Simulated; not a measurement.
# Ba2MnMoO6, r2SCAN +U: a self-consistent calculation at fixed positions

Program: an electronic-structure code (development build), plane waves with its own PAW datasets. The cell is a known structure type with other elements put in, at an estimated volume. It was generated, and needn't be a real material.

## Input

Lengths are in Å, energies in eV and positions fractional. Keys for the starting density, mixing and convergence are left out.

```yaml
crystal:
  lattice:
    - [0.0, 4.105568, 4.105568]
    - [4.105568, 0.0, 4.105568]
    - [4.105568, 4.105568, 0.0]
  atoms:
    - { symbol: Ba, position: [0.25, 0.25, 0.25] }
    - { symbol: Ba, position: [0.75, 0.75, 0.75] }
    - { symbol: Mn, position: [0.0, 0.0, 0.0] }
    - { symbol: Mo, position: [0.5, 0.5, 0.5] }
    - { symbol: O, position: [0.7395, 0.2605, 0.2605] }
    - { symbol: O, position: [0.2605, 0.7395, 0.2605] }
    - { symbol: O, position: [0.2605, 0.7395, 0.7395] }
    - { symbol: O, position: [0.7395, 0.2605, 0.7395] }
    - { symbol: O, position: [0.2605, 0.2605, 0.7395] }
    - { symbol: O, position: [0.7395, 0.7395, 0.2605] }
kpoints:
  mp_grid: { grid: [4, 4, 4], shift: [0.0, 0.0, 0.0] }
magnetization:
  spin_polarized: true
scf:
  occupations: { method: fermi_dirac }
hamiltonian:
  pseudopotentials: { kind: paw }
  xc: r2scan
  hubbard:
    projectors: all-electron-ortho-atomic
    sites:
      - { species: Mn, l: d, u_eff: 5.73 }
      - { species: Mo, l: d, u_eff: 1.38 }
    double_counting: amf
basis:
  ecutwfc: 500
```

## Result

- Free energy: -24226.7838 eV per cell, -2422.6784 eV per atom (its zero depends on the PAW datasets)
- Energy extrapolated to zero smearing: -24226.7838 eV per cell
- Valence electrons: 85
- k-points at the start of the run: 36 (the crystal's symmetry wasn't imposed)
- Spin: collinear
- Total spin moment of the cell: about 1.0 μB

Electrons near each atom are the smooth valence density's integral over a sphere (radii in Å: Ba 1.40, Mn 1.40, Mo 1.40, O 0.95). The spheres may overlap, only waves up to 11 Å⁻¹ are summed, and the values aren't ionic charges. The spin moments are the program's own, from other spheres that don't overlap.

| Atom | Electrons | Spin moment, μB |
|---|---|---|
| Ba 1 | 7.37 | 0.00 |
| Ba 2 | 7.37 | 0.00 |
| Mn 3 | 14.28 | 0.83 |
| Mo 4 | 13.30 | 0.01 |
| O 5 | 5.72 | 0.01 |
| O 6 | 5.72 | 0.01 |
| O 7 | 5.72 | 0.01 |
| O 8 | 5.72 | 0.01 |
| O 9 | 5.72 | 0.01 |
| O 10 | 5.72 | 0.01 |

Long-wave Fourier components of the smooth valence density, as its integral over the cell times exp(-iG·r), in electrons:

| h k l | d, Å | Re | Im |
|---|---|---|---|
| 0 0 1 | 4.741 | -0.04 | 0.00 |
| 0 1 0 | 4.741 | -0.04 | 0.00 |
| 1 0 0 | 4.741 | -0.04 | 0.00 |
| 1 1 1 | 4.741 | -0.03 | 0.00 |
| 0 1 1 | 4.106 | 21.3 | 0.00 |
| 1 0 1 | 4.106 | 21.3 | 0.00 |
| 1 1 0 | 4.106 | 21.3 | 0.00 |
| 0 1 -1 | 2.903 | 15.0 | 0.00 |
| 1 0 -1 | 2.903 | 15.0 | 0.00 |
| 1 1 2 | 2.903 | 15.0 | 0.00 |
| 1 2 1 | 2.903 | 15.0 | 0.00 |
| 1 -1 0 | 2.903 | 15.0 | 0.00 |
| 2 1 1 | 2.903 | 15.0 | 0.00 |
| 0 1 2 | 2.476 | 3.67 | 0.00 |

This state isn't known to be the ground state.
